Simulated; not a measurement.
# Ca2Ti2O6, PBE: a self-consistent calculation at fixed positions

Program: an electronic-structure code (development build), plane waves with its own PAW datasets. The cell matches entry 1567489 of the Crystallography Open Database, at 0.967 times its volume per atom.

## Input

Lengths are in Å, energies in eV and positions fractional. Keys for the starting density, mixing and convergence are left out.

```yaml
crystal:
  lattice:
    - [-2.71880798, 2.71880798, 3.84838112]
    - [2.71880798, -2.71880798, 3.84838112]
    - [2.71880798, 2.71880798, -3.84838112]
  atoms:
    - { symbol: Ca, position: [0.75, 0.25, 0.5] }
    - { symbol: Ca, position: [0.25, 0.75, 0.5] }
    - { symbol: Ti, position: [0.0, 0.0, 0.0] }
    - { symbol: Ti, position: [0.5, 0.5, 0.0] }
    - { symbol: O, position: [0.25, 0.25, 0.0] }
    - { symbol: O, position: [0.75, 0.75, 0.0] }
    - { symbol: O, position: [0.7284, 0.2284, 0.9568] }
    - { symbol: O, position: [0.2284, 0.2716, 0.5] }
    - { symbol: O, position: [0.2716, 0.7716, 0.0432] }
    - { symbol: O, position: [0.7716, 0.7284, 0.5] }
kpoints:
  mp_grid: { grid: [4, 4, 5], shift: [0.5, 0.5, 0.0] }
magnetization:
  spin_polarized: false
scf:
  occupations: { method: fermi_dirac, width: 0.0869 }
hamiltonian:
  pseudopotentials: { kind: paw }
  xc: pbe
basis:
  ecutwfc: 420
```

## Result

- Free energy: -12053.7314 eV per cell, -1205.3731 eV per atom (its zero depends on the PAW datasets)
- Energy extrapolated to zero smearing: -12053.7314 eV per cell
- Valence electrons: 80
- k-points at the start of the run: 26
- Spin: not polarised

Electrons near each atom are the smooth valence density's integral over a sphere (radii in Å: Ca 1.40, Ti 1.40, O 0.95). The spheres may overlap, only waves up to 11 Å⁻¹ are summed, and the values aren't ionic charges.

| Atom | Electrons |
|---|---|
| Ca 1 | 8.38 |
| Ca 2 | 8.38 |
| Ti 3 | 12.30 |
| Ti 4 | 12.30 |
| O 5 | 5.75 |
| O 6 | 5.75 |
| O 7 | 5.75 |
| O 8 | 5.75 |
| O 9 | 5.75 |
| O 10 | 5.75 |

Long-wave Fourier components of the smooth valence density, as its integral over the cell times exp(-iG·r), in electrons:

| h k l | d, Å | Re | Im |
|---|---|---|---|
| 1 1 -1 | 3.848 | 13.8 | 0.00 |
| 0 0 1 | 3.845 | 13.4 | 0.00 |
| 1 -1 0 | 3.845 | 13.4 | 0.00 |
| 0 2 -1 | 2.720 | 14.7 | 0.00 |
| 1 1 0 | 2.720 | 14.7 | 0.00 |
| 1 1 -2 | 2.720 | 14.7 | 0.00 |
| 2 0 -1 | 2.720 | 14.7 | 0.00 |
| 1 -1 1 | 2.719 | 15.7 | 0.00 |
| 1 -1 -1 | 2.719 | 15.7 | 0.00 |
| 1 -2 0 | 2.319 | -3.90 | 0.00 |
| 1 -2 1 | 2.319 | 3.90 | 0.00 |
| 2 -1 0 | 2.319 | 3.90 | 0.00 |
| 2 -1 -1 | 2.319 | -3.90 | 0.00 |
| 0 1 1 | 2.319 | 3.90 | 0.00 |

This state isn't known to be the ground state.
